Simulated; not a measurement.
# FeKTe3, a composed functional: a self-consistent calculation at fixed positions

Program: an electronic-structure code (development build), plane waves with its own PAW datasets. The cell is a known structure type with other elements put in, at an estimated volume. It was generated, and needn't be a real material.

## Input

Lengths are in Å, energies in eV and positions fractional. Keys for the starting density, mixing and convergence are left out.

```yaml
crystal:
  lattice:
    - [5.087651, 0.0, 0.0]
    - [0.0, 5.087651, 0.0]
    - [0.0, 0.0, 5.087651]
  atoms:
    - { symbol: Fe, position: [0.0, 0.0, 0.0] }
    - { symbol: K, position: [0.5, 0.5, 0.5] }
    - { symbol: Te, position: [0.5, 0.0, 0.0] }
    - { symbol: Te, position: [0.0, 0.5, 0.0] }
    - { symbol: Te, position: [0.0, 0.0, 0.5] }
kpoints:
  mp_grid: { grid: [2, 2, 2], shift: [0, 0, 0] }
magnetization:
  spin_polarized: false
scf:
  occupations: { method: fermi_dirac, width: 0.0328 }
hamiltonian:
  pseudopotentials: { kind: paw }
  xc:
    exchange: pbe
    correlation: pbe
    exx: { coeff: 0.323, omega: 0.26 }
basis:
  ecutwfc: 420
```

## Result

The hybrid ran on the mesh above. Its free energy and density were then corrected to a 4×4×4 mesh, by adding the change that a PBE run showed between the two meshes.

- Free energy: -26971.4934 eV per cell, -5394.2987 eV per atom (its zero depends on the PAW datasets)
- Valence electrons: 73
- k-points at the start of the run: 4
- Spin: not polarised

Electrons near each atom are the smooth valence density's integral over a sphere (radii in Å: Fe 1.40, K 1.40, Te 1.40). The spheres may overlap, only waves up to 11 Å⁻¹ are summed, and the values aren't ionic charges.

| Atom | Electrons |
|---|---|
| Fe 1 | 16.02 |
| K 2 | 7.86 |
| Te 3 | 14.09 |
| Te 4 | 14.09 |
| Te 5 | 14.09 |

Long-wave Fourier components of the smooth valence density, as its integral over the cell times exp(-iG·r), in electrons:

| h k l | d, Å | Re | Im |
|---|---|---|---|
| 0 0 1 | 5.088 | 20.0 | 0.00 |
| 0 1 0 | 5.088 | 20.0 | 0.00 |
| 1 0 0 | 5.088 | 20.0 | 0.00 |
| 0 1 1 | 3.598 | 7.56 | 0.00 |
| 0 1 -1 | 3.598 | 7.56 | 0.00 |
| 1 0 1 | 3.598 | 7.56 | 0.00 |
| 1 0 -1 | 3.598 | 7.56 | 0.00 |
| 1 1 0 | 3.598 | 7.56 | 0.00 |
| 1 -1 0 | 3.598 | 7.56 | 0.00 |
| 1 1 1 | 2.937 | -21.1 | 0.00 |
| 1 1 -1 | 2.937 | -21.1 | 0.00 |
| 1 -1 1 | 2.937 | -21.1 | 0.00 |
| 1 -1 -1 | 2.937 | -21.1 | 0.00 |
| 0 0 2 | 2.544 | 38.4 | 0.00 |

This state isn't known to be the ground state.
